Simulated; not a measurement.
# CaNi2Ge2H2, a composed functional: a self-consistent calculation at fixed positions

Program: an electronic-structure code (development build), plane waves with its own PAW datasets. The cell is a crystal's, with a point defect. It was generated, and needn't be a real material.

## Input

Lengths are in Å, energies in eV and positions fractional. Keys for the starting density, mixing and convergence are left out.

```yaml
crystal:
  lattice:
    - [3.851885, 0.042149, -0.040017]
    - [0.042149, 3.976518, -0.01889]
    - [-0.07764, -0.036649, 7.852753]
  atoms:
    - { symbol: Ca, position: [0.197365, 0.221294, 0.187106] }
    - { symbol: Ni, position: [0.696375, 0.191877, 0.526308] }
    - { symbol: Ni, position: [0.233252, 0.787715, 0.52242] }
    - { symbol: Ge, position: [0.288431, 0.180334, 0.673829] }
    - { symbol: Ge, position: [0.7828, 0.731345, 0.353565] }
    - { symbol: H, position: [0.780533, 0.249689, 0.982708] }
    - { symbol: H, position: [0.162765, 0.795309, 0.980792] }
kpoints:
  mp_grid: { grid: [5, 5, 3], shift: [0.0, 0.0, 0.5] }
magnetization:
  spin_polarized: false
scf:
  occupations: { method: fermi_dirac, width: 0.0435 }
  lower_state_search: "off"
hamiltonian:
  pseudopotentials: { kind: paw }
  xc: { exchange: r2scan, correlation: pbe }
basis:
  ecutwfc: 500
```

## Result

- Free energy: -22144.1686 eV per cell, -3163.4527 eV per atom (its zero depends on the PAW datasets)
- Energy extrapolated to zero smearing: -22144.1601 eV per cell
- Valence electrons: 76
- k-points at the start of the run: 38
- Spin: not polarised

Electrons near each atom are the smooth valence density's integral over a sphere (radii in Å: Ca 1.40, Ni 1.38, Ge 1.40, H 0.66). The spheres may overlap, only waves up to 11 Å⁻¹ are summed, and the values aren't ionic charges.

| Atom | Electrons |
|---|---|
| Ca 1 | 8.40 |
| Ni 2 | 18.18 |
| Ni 3 | 18.26 |
| Ge 4 | 13.69 |
| Ge 5 | 13.31 |
| H 6 | 0.55 |
| H 7 | 0.53 |

Long-wave Fourier components of the smooth valence density, as its integral over the cell times exp(-iG·r), in electrons:

| h k l | d, Å | Re | Im |
|---|---|---|---|
| 0 0 1 | 7.851 | -42.5 | -1.54 |
| 0 1 0 | 3.976 | 13.9 | -5.01 |
| 0 0 2 | 3.926 | 16.6 | -11.8 |
| 1 0 0 | 3.851 | -0.98 | -6.67 |
| 0 1 -1 | 3.560 | -20.5 | -10.2 |
| 0 1 1 | 3.534 | 1.92 | 0.32 |
| 1 0 -1 | 3.485 | -6.89 | 3.53 |
| 1 0 1 | 3.430 | 15.7 | -9.08 |
| 0 1 -2 | 2.806 | 25.0 | 13.9 |
| 1 1 0 | 2.796 | 1.45 | 3.25 |
| 0 1 2 | 2.781 | -14.7 | -0.74 |
| 1 0 -2 | 2.777 | 16.4 | 1.86 |
| 1 -1 0 | 2.737 | -5.43 | -12.4 |
| 1 0 2 | 2.722 | -21.7 | 8.88 |

This state isn't known to be the ground state.
